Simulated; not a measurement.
# Cd2P8, r2SCAN: a self-consistent calculation at fixed positions

Program: an electronic-structure code (development build), plane waves with its own PAW datasets. The cell is strained, with displaced atoms. It was generated, and needn't be a real material.

## Input

Lengths are in Å, energies in eV and positions fractional. Keys for the starting density, mixing and convergence are left out.

```yaml
crystal:
  lattice:
    - [5.339482, -0.007092, 0.059822]
    - [-0.006984, 5.10508, 0.018084]
    - [1.362694, 0.02463, 7.607014]
  atoms:
    - { symbol: Cd, position: [0.001483, 0.993978, 0.003773] }
    - { symbol: Cd, position: [0.009465, 0.502443, 0.496241] }
    - { symbol: P, position: [0.255933, 0.300827, 0.754817] }
    - { symbol: P, position: [0.741215, 0.800398, 0.75172] }
    - { symbol: P, position: [0.743483, 0.708654, 0.250866] }
    - { symbol: P, position: [0.253728, 0.220136, 0.25726] }
    - { symbol: P, position: [0.395933, 0.893945, 0.407226] }
    - { symbol: P, position: [0.592794, 0.391764, 0.094174] }
    - { symbol: P, position: [0.596041, 0.105431, 0.603232] }
    - { symbol: P, position: [0.401695, 0.59593, 0.902939] }
kpoints:
  mp_grid: { grid: [4, 4, 3], shift: [0.5, 0.5, 0.5] }
magnetization:
  spin_polarized: false
scf:
  occupations: { method: fermi_dirac, width: 0.0222 }
  lower_state_search: "off"
hamiltonian:
  pseudopotentials: { kind: paw }
  xc: r2scan
basis:
  ecutwfc: 500
```

## Result

- Free energy: -22610.9081 eV per cell, -2261.0908 eV per atom (its zero depends on the PAW datasets)
- Energy extrapolated to zero smearing: -22610.9081 eV per cell
- Valence electrons: 80
- k-points at the start of the run: 24
- Spin: not polarised

Electrons near each atom are the smooth valence density's integral over a sphere (radii in Å: Cd 1.40, P 1.39). The spheres may overlap, only waves up to 11 Å⁻¹ are summed, and the values aren't ionic charges.

| Atom | Electrons |
|---|---|
| Cd 1 | 18.71 |
| Cd 2 | 18.73 |
| P 3 | 4.77 |
| P 4 | 4.73 |
| P 5 | 4.65 |
| P 6 | 4.74 |
| P 7 | 4.70 |
| P 8 | 4.79 |
| P 9 | 4.78 |
| P 10 | 4.88 |

Long-wave Fourier components of the smooth valence density, as its integral over the cell times exp(-iG·r), in electrons:

| h k l | d, Å | Re | Im |
|---|---|---|---|
| 0 0 1 | 7.591 | 0.04 | -0.58 |
| 1 0 0 | 5.245 | 22.4 | -1.42 |
| 0 1 0 | 5.105 | -0.35 | 0.65 |
| 1 0 1 | 4.752 | -0.26 | -0.07 |
| 0 1 1 | 4.250 | 24.7 | 0.39 |
| 0 1 -1 | 4.222 | 24.6 | -0.03 |
| 1 0 -1 | 3.981 | 0.04 | 1.92 |
| 0 0 2 | 3.796 | 23.8 | 0.40 |
| 1 -1 0 | 3.666 | 6.25 | 0.37 |
| 1 1 0 | 3.651 | -5.93 | 2.19 |
| 1 1 1 | 3.480 | 29.3 | -0.30 |
| 1 -1 1 | 3.477 | 29.4 | -1.43 |
| 1 0 2 | 3.392 | 31.8 | -1.03 |
| 1 -1 -1 | 3.149 | 36.0 | -0.99 |

This state isn't known to be the ground state.
